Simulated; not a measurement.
# Ni2Y, HSE06: a self-consistent calculation at fixed positions

Program: an electronic-structure code (development build), plane waves with its own PAW datasets. The cell is a known structure type with other elements put in, then strained and with its atoms displaced. It was generated, and needn't be a real material.

## Input

Lengths are in Å, energies in eV and positions fractional. Keys for the starting density, mixing and convergence are left out.

```yaml
crystal:
  lattice:
    - [1.94895, 3.376278, 0.03975]
    - [-1.906564, 3.351806, 0.008612]
    - [0.030192, 0.027073, 3.746271]
  atoms:
    - { symbol: Ni, position: [0.390015, 0.328523, 0.507595] }
    - { symbol: Ni, position: [0.617145, 0.68999, 0.509364] }
    - { symbol: "Y", position: [0.060758, 0.931905, 0.074419] }
kpoints:
  mp_grid: { grid: [4, 4, 3], shift: [0, 0, 0] }
magnetization:
  spin_polarized: false
scf:
  occupations: { method: fermi_dirac }
hamiltonian:
  pseudopotentials: { kind: paw }
  xc: hse06
basis:
  ecutwfc: 420
```

## Result

The hybrid ran on the mesh above. Its free energy and density were then corrected to a 5×5×5 mesh, by adding the change that a PBE run showed between the two meshes.

- Free energy: -15526.3100 eV per cell, -5175.4367 eV per atom (its zero depends on the PAW datasets)
- Valence electrons: 47
- k-points at the start of the run: 26
- Spin: not polarised

Electrons near each atom are the smooth valence density's integral over a sphere (radii in Å: Ni 1.38, Y 1.40). The spheres may overlap, only waves up to 11 Å⁻¹ are summed, and the values aren't ionic charges.

| Atom | Electrons |
|---|---|
| Ni 1 | 18.34 |
| Ni 2 | 18.35 |
| Y 3 | 8.97 |

Long-wave Fourier components of the smooth valence density, as its integral over the cell times exp(-iG·r), in electrons:

| h k l | d, Å | Re | Im |
|---|---|---|---|
| 0 0 1 | 3.746 | -24.2 | -1.41 |
| 1 1 0 | 3.364 | -1.93 | 0.91 |
| 1 0 0 | 3.363 | -16.3 | -1.75 |
| 0 1 0 | 3.327 | -6.72 | 3.15 |
| 1 0 1 | 2.529 | 21.5 | -4.50 |
| 1 1 1 | 2.521 | 10.7 | -2.61 |
| 0 1 -1 | 2.496 | 13.1 | 3.12 |
| 1 1 -1 | 2.485 | 10.2 | 1.82 |
| 0 1 1 | 2.479 | 14.3 | -1.29 |
| 1 0 -1 | 2.477 | 22.7 | 0.92 |
| 2 1 0 | 1.949 | 19.7 | -2.65 |
| 1 2 0 | 1.928 | 22.3 | -1.60 |
| 1 -1 0 | 1.927 | 20.3 | -1.19 |
| 0 0 2 | 1.873 | 21.1 | -4.01 |

This state isn't known to be the ground state.
